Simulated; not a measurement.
# AuGa, a composed functional: a self-consistent calculation at fixed positions

Program: an electronic-structure code (development build), plane waves with its own PAW datasets. The cell is a known structure type with other elements put in, at an estimated volume. It was generated, and needn't be a real material.

## Input

Lengths are in Å, energies in eV and positions fractional. Keys for the starting density, mixing and convergence are left out.

```yaml
crystal:
  lattice:
    - [0.0, 2.750981, 2.750981]
    - [2.750981, 0.0, 2.750981]
    - [2.750981, 2.750981, 0.0]
  atoms:
    - { symbol: Au, position: [0.0, 0.0, 0.0] }
    - { symbol: Ga, position: [0.25, 0.25, 0.25] }
kpoints:
  mp_grid: { grid: [3, 3, 3], shift: [0, 0, 0] }
magnetization:
  spin_polarized: false
scf:
  occupations: { method: fermi_dirac }
hamiltonian:
  pseudopotentials: { kind: paw }
  xc:
    exchange: pbe
    correlation: pbe
    exx: { coeff: 0.288, omega: 0.243 }
basis:
  ecutwfc: 420
```

## Result

The hybrid ran on the mesh above. Its free energy and density were then corrected to a 6×6×6 mesh, by adding the change that a PBE run showed between the two meshes.

- Free energy: -16935.6410 eV per cell, -8467.8205 eV per atom (its zero depends on the PAW datasets)
- Valence electrons: 32
- k-points at the start of the run: 4
- Spin: not polarised

Electrons near each atom are the smooth valence density's integral over a sphere (radii in Å: Au 1.40, Ga 1.40). The spheres may overlap, only waves up to 11 Å⁻¹ are summed, and the values aren't ionic charges.

| Atom | Electrons |
|---|---|
| Au 1 | 18.13 |
| Ga 2 | 12.47 |

Long-wave Fourier components of the smooth valence density, as its integral over the cell times exp(-iG·r), in electrons:

| h k l | d, Å | Re | Im |
|---|---|---|---|
| 0 0 1 | 3.177 | 12.3 | -9.29 |
| 0 1 0 | 3.177 | 12.3 | -9.29 |
| 1 0 0 | 3.177 | 12.3 | -9.29 |
| 1 1 1 | 3.177 | 12.3 | 9.29 |
| 0 1 1 | 2.751 | 2.14 | 0.00 |
| 1 0 1 | 2.751 | 2.14 | 0.00 |
| 1 1 0 | 2.751 | 2.14 | 0.00 |
| 0 1 -1 | 1.945 | 13.5 | 0.00 |
| 1 0 -1 | 1.945 | 13.5 | 0.00 |
| 1 1 2 | 1.945 | 13.5 | 0.00 |
| 1 2 1 | 1.945 | 13.5 | 0.00 |
| 1 -1 0 | 1.945 | 13.5 | 0.00 |
| 2 1 1 | 1.945 | 13.5 | 0.00 |
| 0 1 2 | 1.659 | 4.83 | 5.92 |

This state isn't known to be the ground state.
